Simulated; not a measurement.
# SbRhMn, LDA with spin-orbit coupling: a self-consistent calculation at fixed positions

Program: an electronic-structure code (development build), plane waves with its own PAW datasets. The cell is strained, with displaced atoms. It was generated, and needn't be a real material.

## Input

Lengths are in Å, energies in eV and positions fractional. Keys for the starting density, mixing and convergence are left out.

```yaml
crystal:
  lattice:
    - [-0.071916, 3.014715, 2.948168]
    - [3.001562, -0.118199, 2.994451]
    - [2.977994, 3.037429, -0.09463]
  atoms:
    - { symbol: Sb, position: [0.953749, 0.990802, 0.003573] }
    - { symbol: Rh, position: [0.257611, 0.274339, 0.257494], spin: 1, spin_axis: [-0.01705, 0.71485, 0.69907] }
    - { symbol: Mn, position: [0.50174, 0.491832, 0.512487], spin: 4.5, spin_axis: [-0.01705, 0.71485, 0.69907] }
kpoints:
  mp_grid: { grid: [5, 5, 5], shift: [0.5, 0.0, 0.0] }
magnetization:
  noncollinear: true
  spin_orbit: true
scf:
  occupations: { method: fermi_dirac }
hamiltonian:
  pseudopotentials: { kind: paw_fr }
  xc: lda
basis:
  ecutwfc: 420
```

## Result

- Free energy: -16459.8845 eV per cell, -5486.6282 eV per atom (its zero depends on the PAW datasets)
- Energy extrapolated to zero smearing: -16459.8515 eV per cell
- Valence electrons: 47
- k-points at the start of the run: 125
- Spin: spinor wavefunctions
- Total spin moment of the cell: about (2.0, 1.8, 2.0) μB

Electrons near each atom are the smooth valence density's integral over a sphere (radii in Å: Sb 1.40, Rh 1.40, Mn 1.40). The spheres may overlap, only waves up to 11 Å⁻¹ are summed, and the values aren't ionic charges. The spin moments are the program's own, under a smooth weight round each atom that overlaps its neighbours', so an atom can show some of a neighbour's spin and they needn't add up to the total.

| Atom | Electrons | Spin moment (x, y, z), μB |
|---|---|---|
| Sb 1 | 13.31 | -0.04, -0.04, -0.04 |
| Rh 2 | 16.56 | 0.02, 0.01, 0.02 |
| Mn 3 | 14.31 | 1.87, 1.71, 1.85 |

Long-wave Fourier components of the smooth valence density, as its integral over the cell times exp(-iG·r), in electrons:

| h k l | d, Å | Re | Im |
|---|---|---|---|
| 0 1 0 | 3.583 | -3.17 | -12.1 |
| 0 0 1 | 3.549 | -1.84 | -11.5 |
| 1 0 0 | 3.514 | -2.34 | -9.05 |
| 1 1 1 | 3.404 | 1.06 | 15.0 |
| 1 0 1 | 3.082 | 8.30 | 2.50 |
| 0 1 1 | 3.024 | 8.74 | 2.19 |
| 1 1 0 | 3.016 | 8.20 | 5.62 |
| 0 1 -1 | 2.207 | 22.3 | 0.79 |
| 1 -1 0 | 2.194 | 22.0 | 1.77 |
| 1 0 -1 | 2.154 | 21.5 | 2.49 |
| 1 1 2 | 2.125 | 20.9 | -1.15 |
| 1 2 1 | 2.118 | 20.4 | -0.35 |
| 2 1 1 | 2.107 | 19.8 | 1.12 |
| 1 -1 1 | 1.890 | -1.40 | -3.86 |

This state isn't known to be the ground state.
